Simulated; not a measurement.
# Bi2K2F12, r2SCAN: a self-consistent calculation at fixed positions

Program: an electronic-structure code (development build), plane waves with its own PAW datasets. The cell is a known structure type with other elements put in, at an estimated volume, with no exact symmetry. It was generated, and needn't be a real material.

## Input

Lengths are in Å, energies in eV and positions fractional. Keys for the starting density, mixing and convergence are left out.

```yaml
crystal:
  lattice:
    - [5.24946569, 0.09424096, -0.00472293]
    - [0.09424096, 5.35829762, 0.01787167]
    - [-0.00906159, 0.03429312, 10.23409014]
  atoms:
    - { symbol: Bi, position: [0.018085, 0.008295, 0.263505] }
    - { symbol: Bi, position: [0.989541, 0.970871, 0.756434] }
    - { symbol: K, position: [0.504752, 0.568395, 0.984968] }
    - { symbol: K, position: [0.472896, 0.503944, 0.491152] }
    - { symbol: F, position: [0.248579, 0.686566, 0.248355] }
    - { symbol: F, position: [0.731062, 0.719112, 0.763547] }
    - { symbol: F, position: [0.743344, 0.317891, 0.257532] }
    - { symbol: F, position: [0.319582, 0.269599, 0.736868] }
    - { symbol: F, position: [0.320679, 0.154346, 0.083285] }
    - { symbol: F, position: [0.123034, 0.703513, 0.91031] }
    - { symbol: F, position: [0.755879, 0.847779, 0.098116] }
    - { symbol: F, position: [0.863067, 0.266101, 0.911823] }
    - { symbol: F, position: [0.727347, 0.120368, 0.607791] }
    - { symbol: F, position: [0.900031, 0.729342, 0.362762] }
    - { symbol: F, position: [0.265642, 0.88808, 0.602447] }
    - { symbol: F, position: [0.094595, 0.307099, 0.377819] }
kpoints:
  mp_grid: { grid: [4, 4, 2], shift: [0.5, 0.0, 0.0] }
magnetization:
  spin_polarized: false
scf:
  occupations: { method: fermi_dirac }
  lower_state_search: "off"
hamiltonian:
  pseudopotentials: { kind: paw }
  xc: r2scan
basis:
  ecutwfc: 500
```

## Result

- Free energy: -37620.1909 eV per cell, -2351.2619 eV per atom (its zero depends on the PAW datasets)
- Energy extrapolated to zero smearing: -37620.1567 eV per cell
- Valence electrons: 132
- k-points at the start of the run: 16
- Spin: not polarised

Electrons near each atom are the smooth valence density's integral over a sphere (radii in Å: Bi 1.40, K 1.40, F 0.96). The spheres may overlap, only waves up to 11 Å⁻¹ are summed, and the values aren't ionic charges.

| Atom | Electrons |
|---|---|
| Bi 1 | 12.78 |
| Bi 2 | 12.59 |
| K 3 | 7.92 |
| K 4 | 7.81 |
| F 5 | 6.66 |
| F 6 | 6.72 |
| F 7 | 6.63 |
| F 8 | 6.57 |
| F 9 | 6.54 |
| F 10 | 6.64 |
| F 11 | 6.60 |
| F 12 | 6.57 |
| F 13 | 6.64 |
| F 14 | 6.75 |
| F 15 | 6.64 |
| F 16 | 6.69 |

Long-wave Fourier components of the smooth valence density, as its integral over the cell times exp(-iG·r), in electrons:

| h k l | d, Å | Re | Im |
|---|---|---|---|
| 0 0 1 | 10.234 | 2.27 | -1.37 |
| 0 1 0 | 5.356 | 13.2 | 4.31 |
| 1 0 0 | 5.247 | 20.2 | 0.18 |
| 0 0 2 | 5.117 | -20.5 | 5.45 |
| 0 1 1 | 4.758 | -2.29 | 9.55 |
| 0 1 -1 | 4.732 | -0.02 | -1.65 |
| 1 0 -1 | 4.673 | 0.47 | 9.09 |
| 1 0 1 | 4.665 | -2.71 | -3.13 |
| 1 1 0 | 3.816 | 24.1 | 5.02 |
| 0 1 2 | 3.712 | -20.5 | -20.2 |
| 0 1 -2 | 3.687 | -16.5 | 19.1 |
| 1 -1 0 | 3.683 | 23.5 | -2.12 |
| 1 0 -2 | 3.667 | -23.0 | -23.8 |
| 1 0 2 | 3.660 | -26.5 | 19.0 |

This state isn't known to be the ground state.
